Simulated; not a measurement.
# SnPd2La, PBE: a self-consistent calculation at fixed positions

Program: an electronic-structure code (development build), plane waves with its own PAW datasets. The cell is disordered. It was generated, and needn't be a real material.

## Input

Lengths are in Å, energies in eV and positions fractional. Keys for the starting density, mixing and convergence are left out.

```yaml
crystal:
  lattice:
    - [4.404921, -0.585761, -0.419898]
    - [0.942164, 4.627972, -0.664596]
    - [1.526221, 0.187732, 3.984458]
  atoms:
    - { symbol: Sn, position: [0.448186, 0.196942, 0.571221] }
    - { symbol: Pd, position: [0.464697, 0.522423, 0.090022] }
    - { symbol: Pd, position: [0.987254, 0.254615, 0.097413] }
    - { symbol: La, position: [0.967781, 0.786481, 0.635661] }
kpoints:
  mp_grid: { grid: [4, 4, 5], shift: [0.0, 0.5, 0.0] }
magnetization:
  spin_polarized: false
scf:
  occupations: { method: fermi_dirac }
  lower_state_search: "off"
hamiltonian:
  pseudopotentials: { kind: paw }
  xc: pbe
basis:
  ecutwfc: 420
```

## Result

- Free energy: -26221.4756 eV per cell, -6555.3689 eV per atom (its zero depends on the PAW datasets)
- Energy extrapolated to zero smearing: -26221.4230 eV per cell
- Valence electrons: 61
- k-points at the start of the run: 40
- Spin: not polarised

Electrons near each atom are the smooth valence density's integral over a sphere (radii in Å: Sn 1.40, Pd 1.40, La 1.40). The spheres may overlap, only waves up to 11 Å⁻¹ are summed, and the values aren't ionic charges.

| Atom | Electrons |
|---|---|
| Sn 1 | 12.51 |
| Pd 2 | 17.47 |
| Pd 3 | 17.44 |
| La 4 | 8.32 |

Long-wave Fourier components of the smooth valence density, as its integral over the cell times exp(-iG·r), in electrons:

| h k l | d, Å | Re | Im |
|---|---|---|---|
| 0 1 0 | 4.750 | -10.1 | -16.4 |
| 1 0 0 | 4.294 | -3.34 | -4.09 |
| 0 0 1 | 4.122 | 10.3 | -6.66 |
| 1 0 1 | 3.459 | 4.09 | -0.27 |
| 1 1 0 | 3.335 | 7.87 | 0.10 |
| 0 1 -1 | 3.175 | -7.89 | -12.7 |
| 0 1 1 | 3.055 | -18.8 | 4.48 |
| 1 -1 0 | 3.054 | 11.4 | 4.00 |
| 1 1 1 | 2.849 | 2.80 | -24.6 |
| 1 -1 1 | 2.747 | 20.5 | 17.1 |
| 1 0 -1 | 2.648 | 4.29 | 1.51 |
| 1 1 -1 | 2.395 | 20.9 | -6.34 |
| 0 2 0 | 2.375 | -7.50 | -4.97 |
| 1 -1 -1 | 2.239 | -5.08 | 19.4 |

This state isn't known to be the ground state.
